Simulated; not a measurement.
# BaTi2O3, PBE with spin-orbit coupling: a self-consistent calculation at fixed positions

Program: an electronic-structure code (development build), plane waves with its own PAW datasets. The cell is a known structure type with other elements put in, at an estimated volume. It was generated, and needn't be a real material.

## Input

Lengths are in Å, energies in eV and positions fractional. Keys for the starting density, mixing and convergence are left out.

```yaml
crystal:
  lattice:
    - [0.0, 0.0, 3.55986761]
    - [0.0, -4.39471276, 0.0]
    - [5.49564536, 2.19735589, -1.77993331]
  atoms:
    - { symbol: Ba, position: [0.5, 0.0, 0.0] }
    - { symbol: Ti, position: [0.1883, 0.6883, 0.3766], spin: 1, spin_axis: [0.88919, 0.35553, -0.28799] }
    - { symbol: Ti, position: [0.8117, 0.3117, 0.6234], spin: -1, spin_axis: [0.88919, 0.35553, -0.28799] }
    - { symbol: O, position: [0.203, 0.203, 0.406] }
    - { symbol: O, position: [0.797, 0.797, 0.594] }
    - { symbol: O, position: [0.0, 0.5, 0.0] }
kpoints:
  mp_grid: { grid: [5, 5, 4], shift: [0.5, 0.0, 0.0] }
magnetization:
  noncollinear: true
  spin_orbit: true
scf:
  occupations: { method: fermi_dirac }
hamiltonian:
  pseudopotentials: { kind: paw_fr }
  xc: pbe
basis:
  ecutwfc: 420
```

## Result

- Free energy: -12662.6330 eV per cell, -2110.4388 eV per atom (its zero depends on the PAW datasets)
- Energy extrapolated to zero smearing: -12662.5612 eV per cell
- Valence electrons: 52
- k-points at the start of the run: 100
- Spin: spinor wavefunctions
- Total spin moment of the cell: about (0.0, 0.0, 0.0) μB

Electrons near each atom are the smooth valence density's integral over a sphere (radii in Å: Ba 1.40, Ti 1.40, O 0.95). The spheres may overlap, only waves up to 11 Å⁻¹ are summed, and the values aren't ionic charges. The spin moments are the program's own, under a smooth weight round each atom that overlaps its neighbours', so an atom can show some of a neighbour's spin and they needn't add up to the total.

| Atom | Electrons | Spin moment (x, y, z), μB |
|---|---|---|
| Ba 1 | 7.49 | 0.00, 0.00, 0.00 |
| Ti 2 | 11.06 | 0.16, 0.06, -0.05 |
| Ti 3 | 11.06 | -0.16, -0.06, 0.05 |
| O 4 | 5.67 | -0.01, 0.00, 0.00 |
| O 5 | 5.67 | 0.01, 0.00, 0.00 |
| O 6 | 5.64 | 0.00, 0.00, 0.00 |

Long-wave Fourier components of the smooth valence density, as its integral over the cell times exp(-iG·r), in electrons:

| h k l | d, Å | Re | Im |
|---|---|---|---|
| 0 0 1 | 5.496 | -10.9 | 0.00 |
| 0 1 0 | 4.081 | -3.53 | 0.00 |
| 0 1 -1 | 4.081 | -3.53 | 0.00 |
| 1 0 0 | 3.387 | 9.36 | 0.00 |
| 1 0 -1 | 3.387 | 9.36 | 0.00 |
| 0 1 1 | 2.814 | 4.77 | 0.00 |
| 0 1 -2 | 2.814 | 4.77 | 0.00 |
| 1 -1 0 | 2.766 | -12.3 | 0.00 |
| 1 1 -1 | 2.766 | -12.3 | 0.00 |
| 0 0 2 | 2.748 | 10.5 | 0.00 |
| 1 0 1 | 2.553 | -16.2 | 0.00 |
| 1 0 -2 | 2.553 | -16.2 | 0.00 |
| 1 1 0 | 2.471 | -3.64 | 0.00 |
| 1 -1 1 | 2.471 | -3.64 | 0.00 |

This state isn't known to be the ground state.
